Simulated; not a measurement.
# NONa5SNi, r2SCAN: a self-consistent calculation at fixed positions

Program: an electronic-structure code (development build), plane waves with its own PAW datasets. The cell is a crystal's, with a point defect. It was generated, and needn't be a real material.

## Input

Lengths are in Å, energies in eV and positions fractional. Keys for the starting density, mixing and convergence are left out.

```yaml
crystal:
  lattice:
    - [4.510727, -0.069388, 0.120382]
    - [-0.069388, 4.633423, -0.008454]
    - [0.213903, -0.015022, 8.152826]
  atoms:
    - { symbol: "N", position: [0.998019, 0.966249, 0.195583] }
    - { symbol: O, position: [0.993133, 0.044437, 0.761235] }
    - { symbol: Na, position: [0.02708, 0.478652, 0.258994] }
    - { symbol: Na, position: [0.518734, 0.999601, 0.263532] }
    - { symbol: Na, position: [0.040305, 0.497193, 0.751882] }
    - { symbol: Na, position: [0.51971, 0.976763, 0.741942] }
    - { symbol: S, position: [0.456129, 0.503536, 0.482649] }
    - { symbol: Na, position: [0.021922, 0.969052, 0.499077] }
    - { symbol: Ni, position: [0.998213, 0.050941, 0.010373] }
kpoints:
  mp_grid: { grid: [4, 4, 3], shift: [0.5, 0.5, 0.5] }
magnetization:
  spin_polarized: false
scf:
  occupations: { method: fermi_dirac }
  lower_state_search: "off"
hamiltonian:
  pseudopotentials: { kind: paw }
  xc: r2scan
basis:
  ecutwfc: 500
```

## Result

- Free energy: -15150.7173 eV per cell, -1683.4130 eV per atom (its zero depends on the PAW datasets)
- Energy extrapolated to zero smearing: -15150.6022 eV per cell
- Valence electrons: 80
- k-points at the start of the run: 24
- Spin: not polarised

Electrons near each atom are the smooth valence density's integral over a sphere (radii in Å: N 1.02, O 0.95, Na 1.40, S 1.32, Ni 1.38). The spheres may overlap, only waves up to 11 Å⁻¹ are summed, and the values aren't ionic charges.

| Atom | Electrons |
|---|---|
| N 1 | 5.05 |
| O 2 | 5.65 |
| Na 3 | 8.40 |
| Na 4 | 8.43 |
| Na 5 | 8.43 |
| Na 6 | 8.40 |
| S 7 | 5.29 |
| Na 8 | 8.40 |
| Ni 9 | 18.42 |

Long-wave Fourier components of the smooth valence density, as its integral over the cell times exp(-iG·r), in electrons:

| h k l | d, Å | Re | Im |
|---|---|---|---|
| 0 0 1 | 8.144 | 3.71 | -0.47 |
| 0 1 0 | 4.632 | 27.7 | -4.04 |
| 1 0 0 | 4.505 | 28.6 | -3.16 |
| 0 0 2 | 4.072 | -11.5 | -1.57 |
| 1 0 1 | 4.033 | 14.4 | 2.89 |
| 0 1 -1 | 4.030 | 12.1 | -6.72 |
| 0 1 1 | 4.022 | 12.4 | -5.54 |
| 1 0 -1 | 3.856 | 13.5 | 1.59 |
| 1 -1 0 | 3.279 | 4.28 | 10.6 |
| 1 1 0 | 3.182 | 3.98 | -0.90 |
| 1 0 2 | 3.103 | 10.6 | -4.07 |
| 1 -1 1 | 3.085 | 3.93 | 5.47 |
| 0 1 -2 | 3.062 | 9.48 | 2.04 |
| 0 1 2 | 3.054 | 9.81 | -6.42 |

This state isn't known to be the ground state.
